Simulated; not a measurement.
# K4CdI2, PBE: a self-consistent calculation at fixed positions

Program: an electronic-structure code (development build), plane waves with its own PAW datasets. The cell is a crystal's, with a point defect. It was generated, and needn't be a real material.

## Input

Lengths are in Å, energies in eV and positions fractional. Keys for the starting density, mixing and convergence are left out.

```yaml
crystal:
  lattice:
    - [6.328821, -0.009288, 0.057164]
    - [-3.172454, 5.399962, -0.014697]
    - [-3.075963, 1.828644, 10.002049]
  atoms:
    - { symbol: K, position: [0.24226, 0.808247, 0.632552] }
    - { symbol: Cd, position: [0.794654, 0.20626, 0.36962] }
    - { symbol: K, position: [0.357473, 0.586437, 0.15862] }
    - { symbol: K, position: [0.586981, 0.372049, 0.828054] }
    - { symbol: K, position: [0.031598, 0.9915, 0.997254] }
    - { symbol: I, position: [0.085043, 0.905223, 0.271592] }
    - { symbol: I, position: [0.976139, 0.155168, 0.735254] }
kpoints:
  mp_grid: { grid: [4, 4, 2], shift: [0.5, 0.5, 0.5] }
magnetization:
  spin_polarized: false
scf:
  occupations: { method: fermi_dirac }
  lower_state_search: "off"
hamiltonian:
  pseudopotentials: { kind: paw }
  xc: pbe
total_charge: -1
basis:
  ecutwfc: 420
```

## Result

- Free energy: -29428.9604 eV per cell, -4204.1372 eV per atom (its zero depends on the PAW datasets)
- Energy extrapolated to zero smearing: -29428.8781 eV per cell
- Valence electrons: 91
- k-points at the start of the run: 16
- Spin: not polarised

Electrons near each atom are the smooth valence density's integral over a sphere (radii in Å: K 1.40, Cd 1.40, I 1.40). The spheres may overlap, only waves up to 11 Å⁻¹ are summed, and the values aren't ionic charges.

| Atom | Electrons |
|---|---|
| K 1 | 7.82 |
| Cd 2 | 18.64 |
| K 3 | 7.82 |
| K 4 | 7.85 |
| K 5 | 8.07 |
| I 6 | 15.19 |
| I 7 | 15.23 |

Long-wave Fourier components of the smooth valence density, as its integral over the cell times exp(-iG·r), in electrons:

| h k l | d, Å | Re | Im |
|---|---|---|---|
| 0 0 1 | 10.025 | -5.49 | -7.35 |
| 1 0 0 | 5.381 | 28.0 | 1.27 |
| 1 -1 -1 | 5.365 | 25.9 | -11.8 |
| 0 1 0 | 5.306 | 23.1 | -15.0 |
| 1 -1 0 | 5.159 | 0.18 | 4.65 |
| 1 0 -1 | 5.095 | -5.14 | -5.63 |
| 0 1 1 | 5.087 | 4.09 | 2.57 |
| 0 0 2 | 5.012 | -28.4 | 11.2 |
| 1 0 1 | 4.452 | -3.93 | -10.9 |
| 1 -1 -2 | 4.394 | -9.58 | 5.71 |
| 0 1 -1 | 4.373 | -14.3 | 10.9 |
| 1 -1 1 | 4.072 | 14.7 | 1.74 |
| 0 1 2 | 4.027 | 17.0 | 10.5 |
| 1 0 -2 | 4.003 | 13.8 | -1.10 |

This state isn't known to be the ground state.
